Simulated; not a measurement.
# Ga2CaCl2, r2SCAN: a self-consistent calculation at fixed positions

Program: an electronic-structure code (development build), plane waves with its own PAW datasets. The cell is a known structure type with other elements put in, then strained and with its atoms displaced. It was generated, and needn't be a real material.

## Input

Lengths are in Å, energies in eV and positions fractional. Keys for the starting density, mixing and convergence are left out.

```yaml
crystal:
  lattice:
    - [0.026015, 4.608539, 0.005262]
    - [4.69239, 0.026015, 0.010539]
    - [2.345635, 2.310503, -5.968596]
  atoms:
    - { symbol: Ga, position: [0.409649, 0.390295, 0.204336] }
    - { symbol: Ga, position: [0.617141, 0.601964, 0.770501] }
    - { symbol: Ca, position: [0.993438, 0.015524, 0.003332] }
    - { symbol: Cl, position: [0.747179, 0.255792, 0.503175] }
    - { symbol: Cl, position: [0.235034, 0.757568, 0.499544] }
kpoints:
  mp_grid: { grid: [4, 4, 3], shift: [0.5, 0.5, 0.5] }
magnetization:
  spin_polarized: false
scf:
  occupations: { method: fermi_dirac }
  lower_state_search: "off"
hamiltonian:
  pseudopotentials: { kind: paw }
  xc: r2scan
basis:
  ecutwfc: 500
```

## Result

- Free energy: -11571.9656 eV per cell, -2314.3931 eV per atom (its zero depends on the PAW datasets)
- Energy extrapolated to zero smearing: -11571.9292 eV per cell
- Valence electrons: 50
- k-points at the start of the run: 24
- Spin: not polarised

Electrons near each atom are the smooth valence density's integral over a sphere (radii in Å: Ga 1.40, Ca 1.40, Cl 1.28). The spheres may overlap, only waves up to 11 Å⁻¹ are summed, and the values aren't ionic charges.

| Atom | Electrons |
|---|---|
| Ga 1 | 11.71 |
| Ga 2 | 11.72 |
| Ca 3 | 8.20 |
| Cl 4 | 6.19 |
| Cl 5 | 6.19 |

Long-wave Fourier components of the smooth valence density, as its integral over the cell times exp(-iG·r), in electrons:

| h k l | d, Å | Re | Im |
|---|---|---|---|
| 0 0 1 | 5.976 | 1.07 | 0.30 |
| 0 1 0 | 4.374 | -9.80 | -1.12 |
| 0 1 1 | 4.361 | -9.29 | -2.50 |
| 1 0 0 | 4.303 | -9.54 | 1.71 |
| 1 0 1 | 4.297 | -9.68 | 0.22 |
| 1 1 1 | 3.306 | 16.8 | -0.13 |
| 1 -1 0 | 3.270 | 16.6 | -2.01 |
| 0 1 -1 | 3.044 | 13.4 | -0.86 |
| 0 1 2 | 3.030 | 13.7 | 0.72 |
| 1 0 -1 | 3.017 | 12.9 | -0.88 |
| 1 0 2 | 3.011 | 14.6 | 0.65 |
| 0 0 2 | 2.988 | -3.55 | -2.96 |
| 1 1 0 | 2.899 | 16.6 | -0.47 |
| 1 1 2 | 2.887 | 14.9 | -0.26 |

This state isn't known to be the ground state.
